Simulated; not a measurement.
# In4Sr2As4, a composed functional: a self-consistent calculation at fixed positions

Program: an electronic-structure code (development build), plane waves with its own PAW datasets. The cell is a slab in vacuum. It was generated, and needn't be a real material.

## Input

Lengths are in Å, energies in eV and positions fractional. Keys for the starting density, mixing and convergence are left out.

```yaml
crystal:
  lattice:
    - [18.152594, 0.0, 0.0]
    - [-0.337208, 4.235733, 0.0]
    - [0.0, 0.0, 20.18612628]
  atoms:
    - { symbol: In, position: [0.143728, 0.778966, 0.56897175] }
    - { symbol: In, position: [0.646676, 0.055137, 0.55499112] }
    - { symbol: In, position: [0.310415, 0.326148, 0.42108129] }
    - { symbol: In, position: [0.796428, 0.154334, 0.57891872] }
    - { symbol: Sr, position: [0.986915, 0.231695, 0.48752264] }
    - { symbol: Sr, position: [0.458342, 0.430437, 0.5728202] }
    - { symbol: As, position: [0.593257, 0.493894, 0.48520085] }
    - { symbol: As, position: [0.107105, 0.770594, 0.44711552] }
    - { symbol: As, position: [0.865739, 0.649293, 0.52849852] }
    - { symbol: As, position: [0.361033, 0.918377, 0.49909667] }
kpoints:
  mp_grid: { grid: [1, 4, 1], shift: [0.5, 0.0, 0.0] }
magnetization:
  spin_polarized: false
scf:
  occupations: { method: gaussian, width: 0.0652 }
  lower_state_search: "off"
hamiltonian:
  pseudopotentials: { kind: paw }
  xc: { exchange: rpbe, correlation: lda }
efield:
  axis: 3
  dipole_correction: true
basis:
  ecutwfc: 420
```

## Result

- Free energy: -49434.2424 eV per cell, -4943.4242 eV per atom (its zero depends on the PAW datasets)
- Energy extrapolated to zero smearing: -49434.2281 eV per cell
- Valence electrons: 132
- k-points at the start of the run: 3
- Spin: not polarised

Electrons near each atom are the smooth valence density's integral over a sphere (radii in Å: In 1.40, Sr 1.40, As 1.40). The spheres may overlap, only waves up to 11 Å⁻¹ are summed, and the values aren't ionic charges.

| Atom | Electrons |
|---|---|
| In 1 | 11.38 |
| In 2 | 11.45 |
| In 3 | 11.33 |
| In 4 | 11.45 |
| Sr 5 | 8.01 |
| Sr 6 | 8.03 |
| As 7 | 13.92 |
| As 8 | 13.93 |
| As 9 | 14.05 |
| As 10 | 14.01 |

Long-wave Fourier components of the smooth valence density, as the integral over the cell of the density times exp(-iG·r), in electrons:

| h k l | d, Å | Re | Im |
|---|---|---|---|
| 0 0 1 | 20.186 | -123 | 9.46 |
| 1 0 0 | 18.095 | -0.93 | -2.53 |
| 1 0 1 | 13.474 | -12.6 | 0.88 |
| 1 0 -1 | 13.474 | 14.6 | 2.42 |
| 0 0 2 | 10.093 | 98.9 | -16.1 |
| 2 0 0 | 9.048 | -4.11 | -1.51 |
| 1 0 2 | 8.815 | 22.6 | 2.17 |
| 1 0 -2 | 8.815 | -25.1 | -0.93 |
| 2 0 1 | 8.256 | 1.85 | -0.87 |
| 2 0 -1 | 8.256 | 2.82 | 3.49 |
| 2 0 2 | 6.737 | 3.93 | 3.65 |
| 2 0 -2 | 6.737 | 0.65 | -4.85 |
| 0 0 3 | 6.729 | -66.8 | 18.4 |
| 1 0 3 | 6.307 | -26.7 | -5.65 |

This state isn't known to be the ground state.
